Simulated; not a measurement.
# S8Be2Sc4, a composed functional: a self-consistent calculation at fixed positions

Program: an electronic-structure code (development build), plane waves with its own PAW datasets. The cell is a known structure type with other elements put in, then strained and with its atoms displaced. It was generated, and needn't be a real material.

## Input

Lengths are in Å, energies in eV and positions fractional. Keys for the starting density, mixing and convergence are left out.

```yaml
crystal:
  lattice:
    - [-0.001467, 5.462386, 5.451017]
    - [5.183893, 0.149877, 5.299673]
    - [5.331671, 5.45882, 0.002099]
  atoms:
    - { symbol: S, position: [0.392063, 0.37036, 0.39612] }
    - { symbol: S, position: [0.405345, 0.882918, 0.874476] }
    - { symbol: S, position: [0.357074, 0.378569, 0.863352] }
    - { symbol: S, position: [0.876061, 0.417114, 0.861313] }
    - { symbol: S, position: [0.854366, 0.409082, 0.382093] }
    - { symbol: S, position: [0.86366, 0.869431, 0.834801] }
    - { symbol: S, position: [0.375107, 0.864763, 0.364742] }
    - { symbol: S, position: [0.848741, 0.849486, 0.431076] }
    - { symbol: Be, position: [0.979244, 0.005228, 0.987907] }
    - { symbol: Be, position: [0.252766, 0.24491, 0.25945] }
    - { symbol: Sc, position: [0.614095, 0.619989, 0.63565] }
    - { symbol: Sc, position: [0.117173, 0.637202, 0.610495] }
    - { symbol: Sc, position: [0.599528, 0.647162, 0.126777] }
    - { symbol: Sc, position: [0.635293, 0.114831, 0.62015] }
kpoints:
  mp_grid: { grid: [3, 3, 3], shift: [0.5, 0.0, 0.5] }
magnetization:
  spin_polarized: false
scf:
  occupations: { method: fermi_dirac, width: 0.0242 }
  lower_state_search: "off"
hamiltonian:
  pseudopotentials: { kind: paw }
  xc: { exchange: { rpw86: 0.75, pbe: 0.25 }, correlation: pbe }
basis:
  ecutwfc: 420
```

## Result

- Free energy: -16112.9793 eV per cell, -1150.9271 eV per atom (its zero depends on the PAW datasets)
- Energy extrapolated to zero smearing: -16112.9793 eV per cell
- Valence electrons: 96
- k-points at the start of the run: 14
- Spin: not polarised

Electrons near each atom are the smooth valence density's integral over a sphere (radii in Å: S 1.32, Be 1.31, Sc 1.40). The spheres may overlap, only waves up to 11 Å⁻¹ are summed, and the values aren't ionic charges.

| Atom | Electrons |
|---|---|
| S 1 | 5.41 |
| S 2 | 5.42 |
| S 3 | 5.33 |
| S 4 | 5.38 |
| S 5 | 5.35 |
| S 6 | 5.47 |
| S 7 | 5.44 |
| S 8 | 5.48 |
| Be 9 | 1.06 |
| Be 10 | 1.31 |
| Sc 11 | 9.53 |
| Sc 12 | 9.73 |
| Sc 13 | 9.64 |
| Sc 14 | 9.75 |

Long-wave Fourier components of the smooth valence density, as its integral over the cell times exp(-iG·r), in electrons:

| h k l | d, Å | Re | Im |
|---|---|---|---|
| 1 0 0 | 6.222 | -14.4 | 13.0 |
| 0 0 1 | 6.220 | -15.2 | 14.6 |
| 1 1 1 | 6.219 | -15.4 | -16.3 |
| 0 1 0 | 5.992 | -12.3 | 15.6 |
| 1 0 1 | 5.382 | -4.48 | -0.06 |
| 1 1 0 | 5.371 | -3.34 | 0.17 |
| 0 1 1 | 5.255 | -0.06 | -0.24 |
| 2 1 1 | 3.858 | 1.87 | 2.06 |
| 1 1 2 | 3.814 | 2.21 | 0.44 |
| 1 0 -1 | 3.811 | 1.82 | -3.74 |
| 0 1 -1 | 3.748 | 1.65 | -1.04 |
| 1 -1 0 | 3.708 | 1.27 | 1.32 |
| 1 2 1 | 3.704 | 1.52 | -3.27 |
| 2 1 2 | 3.281 | 13.0 | -8.32 |

This state isn't known to be the ground state.
